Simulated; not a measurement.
# Br6B2Cl, r2SCAN0: a self-consistent calculation at fixed positions

Program: an electronic-structure code (development build), plane waves with its own PAW datasets. The cell is a crystal's, with a point defect. It was generated, and needn't be a real material.

## Input

Lengths are in Å, energies in eV and positions fractional. Keys for the starting density, mixing and convergence are left out.

```yaml
crystal:
  lattice:
    - [6.700726, 8.6e-05, -0.002938]
    - [-3.350289, 5.799999, 0.007392]
    - [-0.003148, 0.007328, 7.170108]
  atoms:
    - { symbol: Br, position: [0.327763, 0.9946, 0.242071] }
    - { symbol: Br, position: [0.309765, 0.323148, 0.763541] }
    - { symbol: Br, position: [0.995693, 0.332099, 0.252433] }
    - { symbol: Br, position: [0.676396, 0.028876, 0.751726] }
    - { symbol: Br, position: [0.657454, 0.652042, 0.266576] }
    - { symbol: Br, position: [0.987501, 0.640876, 0.754379] }
    - { symbol: B, position: [0.321282, 0.649234, 0.235023] }
    - { symbol: B, position: [0.673379, 0.328961, 0.759925] }
    - { symbol: Cl, position: [0.659916, 0.351661, 0.055209] }
kpoints:
  mp_grid: { grid: [2, 2, 2], shift: [0, 0, 0] }
magnetization:
  spin_polarized: false
scf:
  occupations: { method: methfessel_paxton, width: 0.0334 }
hamiltonian:
  pseudopotentials: { kind: paw }
  xc: r2scan0
basis:
  ecutwfc: 500
```

## Result

The hybrid ran on the mesh above. Its free energy and density were then corrected to a 3×3×3 mesh, by adding the change that an r2SCAN run showed between the two meshes.

- Free energy: -18147.4728 eV per cell, -2016.3859 eV per atom (its zero depends on the PAW datasets)
- Valence electrons: 55
- k-points at the start of the run: 8
- Spin: not polarised

Electrons near each atom are the smooth valence density's integral over a sphere (radii in Å: Br 1.40, B 1.15, Cl 1.28). The spheres may overlap, only waves up to 11 Å⁻¹ are summed, and the values aren't ionic charges.

| Atom | Electrons |
|---|---|
| Br 1 | 5.96 |
| Br 2 | 5.96 |
| Br 3 | 6.00 |
| Br 4 | 6.09 |
| Br 5 | 5.94 |
| Br 6 | 6.08 |
| B 7 | 2.09 |
| B 8 | 2.44 |
| Cl 9 | 6.24 |

Long-wave Fourier components of the smooth valence density, as its integral over the cell times exp(-iG·r), in electrons:

| h k l | d, Å | Re | Im |
|---|---|---|---|
| 0 0 1 | 7.170 | 6.47 | -1.74 |
| 1 0 0 | 5.802 | -4.04 | 4.79 |
| 1 -1 0 | 5.802 | -5.33 | -5.26 |
| 0 1 0 | 5.800 | -6.66 | -6.66 |
| 1 -1 -1 | 4.514 | -3.17 | -4.57 |
| 0 1 1 | 4.514 | 0.39 | -3.46 |
| 1 0 1 | 4.511 | -4.80 | 4.90 |
| 1 0 -1 | 4.510 | -0.48 | 1.39 |
| 1 -1 1 | 4.506 | -1.06 | -4.97 |
| 0 1 -1 | 4.505 | -5.69 | -5.43 |
| 0 0 2 | 3.585 | -21.4 | -1.37 |
| 2 -1 0 | 3.350 | -3.10 | -0.08 |
| 1 1 0 | 3.349 | -3.47 | -0.95 |
| 1 -2 0 | 3.349 | -4.32 | 0.76 |

This state isn't known to be the ground state.
